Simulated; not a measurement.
# IO6, PBE: a self-consistent calculation at fixed positions

Program: an electronic-structure code (development build), plane waves with its own PAW datasets. The system is an isolated atom, molecule or cluster in a periodic box.

## Input

Lengths are in Å, energies in eV and positions fractional. Keys for the starting density, mixing and convergence are left out.

```yaml
crystal:
  lattice:
    - [11.97501, 0.0, 0.0]
    - [0.0, 12.023001, 0.0]
    - [0.0, 0.0, 11.815761]
  atoms:
    - { symbol: I, position: [0.500009855, 0.501829262, 0.497140486] }
    - { symbol: O, position: [0.474492533, 0.64192151, 0.427459681] }
    - { symbol: O, position: [0.359513526, 0.448630986, 0.444266728] }
    - { symbol: O, position: [0.525792048, 0.35807849, 0.567663232] }
    - { symbol: O, position: [0.640486474, 0.550994803, 0.551174653] }
    - { symbol: O, position: [0.431858071, 0.551937924, 0.635641072] }
    - { symbol: O, position: [0.568556134, 0.448449882, 0.364358928] }
kpoints:
  mp_grid: { grid: [1, 1, 1], shift: [0.0, 0.0, 0.0] }
magnetization:
  spin_polarized: true
scf:
  occupations: { method: fermi_dirac }
hamiltonian:
  pseudopotentials: { kind: paw }
  xc: pbe
basis:
  ecutwfc: 420
```

## Result

- Free energy: -10895.8275 eV per cell, -1556.5468 eV per atom (its zero depends on the PAW datasets)
- Energy extrapolated to zero smearing: -10895.6909 eV per cell
- Valence electrons: 53
- k-points at the start of the run: 1
- Spin: collinear
- Total spin moment of the cell: about 5.0 μB

Electrons near each atom are the smooth valence density's integral over a sphere (radii in Å: I 1.40, O 0.95). The spheres may overlap, only waves up to 11 Å⁻¹ are summed, and the values aren't ionic charges. The spin moments are the program's own, from other spheres that don't overlap.

| Atom | Electrons | Spin moment, μB |
|---|---|---|
| I 1 | 16.45 | -0.03 |
| O 2 | 5.42 | 0.70 |
| O 3 | 5.41 | 0.71 |
| O 4 | 5.37 | 0.80 |
| O 5 | 5.42 | 0.70 |
| O 6 | 5.39 | 0.74 |
| O 7 | 5.44 | 0.69 |

Long-wave Fourier components of the smooth valence density, as its integral over the cell times exp(-iG·r), in electrons:

| h k l | d, Å | Re | Im |
|---|---|---|---|
| 0 1 0 | 12.023 | -45.8 | 0.19 |
| 1 0 0 | 11.975 | -45.9 | 0.03 |
| 0 0 1 | 11.816 | -45.6 | -0.62 |
| 1 1 0 | 8.485 | 39.5 | -0.22 |
| 1 -1 0 | 8.485 | 39.2 | 0.16 |
| 0 1 1 | 8.427 | 39.2 | 0.40 |
| 0 1 -1 | 8.427 | 39.5 | -0.67 |
| 1 0 1 | 8.411 | 39.3 | 0.46 |
| 1 0 -1 | 8.411 | 39.5 | -0.61 |
| 1 1 1 | 6.892 | -34.1 | -0.23 |
| 1 1 -1 | 6.892 | -32.8 | 0.64 |
| 1 -1 1 | 6.892 | -33.8 | -0.54 |
| 1 -1 -1 | 6.892 | -34.5 | 0.42 |
| 0 2 0 | 6.011 | 29.4 | -0.33 |

This state isn't known to be the ground state.
